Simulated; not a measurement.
# Ir6Hf2B8, a composed functional: a self-consistent calculation at fixed positions

Program: an electronic-structure code (development build), plane waves with its own PAW datasets. The cell matches entry 2105436 of the Crystallography Open Database, at 1.044 times its volume per atom.

## Input

Lengths are in Å, energies in eV and positions fractional. Keys for the starting density, mixing and convergence are left out.

```yaml
crystal:
  lattice:
    - [7.65626833, 0.0, 0.0]
    - [-3.82813416, 6.63052312, 0.0]
    - [0.0, 0.0, 3.53701744]
  atoms:
    - { symbol: Ir, position: [0.0734, 0.3285, 0.25] }
    - { symbol: Ir, position: [0.7449, 0.0734, 0.75] }
    - { symbol: Ir, position: [0.6715, 0.7449, 0.25] }
    - { symbol: Ir, position: [0.9266, 0.6715, 0.75] }
    - { symbol: Ir, position: [0.2551, 0.9266, 0.25] }
    - { symbol: Ir, position: [0.3285, 0.2551, 0.75] }
    - { symbol: Hf, position: [0.3333, 0.6667, 0.75] }
    - { symbol: Hf, position: [0.6666, 0.3333, 0.25] }
    - { symbol: B, position: [0.0, 0.0, 0.0] }
    - { symbol: B, position: [0.0, 0.0, 0.5] }
    - { symbol: B, position: [0.395, 0.439, 0.25] }
    - { symbol: B, position: [0.956, 0.395, 0.75] }
    - { symbol: B, position: [0.561, 0.956, 0.25] }
    - { symbol: B, position: [0.605, 0.561, 0.75] }
    - { symbol: B, position: [0.044, 0.605, 0.25] }
    - { symbol: B, position: [0.439, 0.044, 0.75] }
kpoints:
  mp_grid: { grid: [3, 3, 5], shift: [0.0, 0.0, 0.0] }
magnetization:
  spin_polarized: true
scf:
  occupations: { method: gaussian, width: 0.0319 }
hamiltonian:
  pseudopotentials: { kind: paw }
  xc:
    exchange: { pbe: { weight: 1.0, kappa: 1.296, mu: 0.2526 } }
    correlation: { lda: 1.0 }
basis:
  ecutwfc: 420
```

## Result

- Free energy: -105557.5861 eV per cell, -6597.3491 eV per atom (its zero depends on the PAW datasets)
- Energy extrapolated to zero smearing: -105557.5852 eV per cell
- Valence electrons: 178
- k-points at the start of the run: 15
- Spin: collinear, with every site's spin moment under 0.01 μB

Electrons near each atom are the smooth valence density's integral over a sphere (radii in Å: Ir 1.40, Hf 1.40, B 1.15). The spheres may overlap, only waves up to 11 Å⁻¹ are summed, and the values aren't ionic charges.

| Atom | Electrons |
|---|---|
| Ir 1 | 16.41 |
| Ir 2 | 16.41 |
| Ir 3 | 16.41 |
| Ir 4 | 16.41 |
| Ir 5 | 16.41 |
| Ir 6 | 16.41 |
| Hf 7 | 24.05 |
| Hf 8 | 24.05 |
| B 9 | 3.08 |
| B 10 | 3.08 |
| B 11 | 3.19 |
| B 12 | 3.20 |
| B 13 | 3.19 |
| B 14 | 3.19 |
| B 15 | 3.20 |
| B 16 | 3.19 |

Long-wave Fourier components of the smooth valence density, as its integral over the cell times exp(-iG·r), in electrons:

| h k l | d, Å | Re | Im |
|---|---|---|---|
| 0 1 0 | 6.630 | -10.6 | 0.00 |
| 1 0 0 | 6.630 | -10.6 | -0.01 |
| 1 -1 0 | 6.630 | -10.6 | -0.01 |
| 1 1 0 | 3.828 | 8.82 | 0.01 |
| 1 -2 0 | 3.828 | 8.82 | 0.01 |
| 2 -1 0 | 3.828 | 8.82 | 0.03 |
| 0 2 0 | 3.315 | -30.1 | 0.00 |
| 2 0 0 | 3.315 | -30.1 | -0.01 |
| 2 -2 0 | 3.315 | -30.1 | -0.01 |
| 0 1 1 | 3.121 | -17.6 | 0.00 |
| 0 1 -1 | 3.121 | 17.6 | 0.00 |
| 1 0 1 | 3.121 | 17.6 | 0.01 |
| 1 0 -1 | 3.121 | -17.6 | -0.01 |
| 1 -1 1 | 3.121 | -17.6 | -0.01 |

This state isn't known to be the ground state.
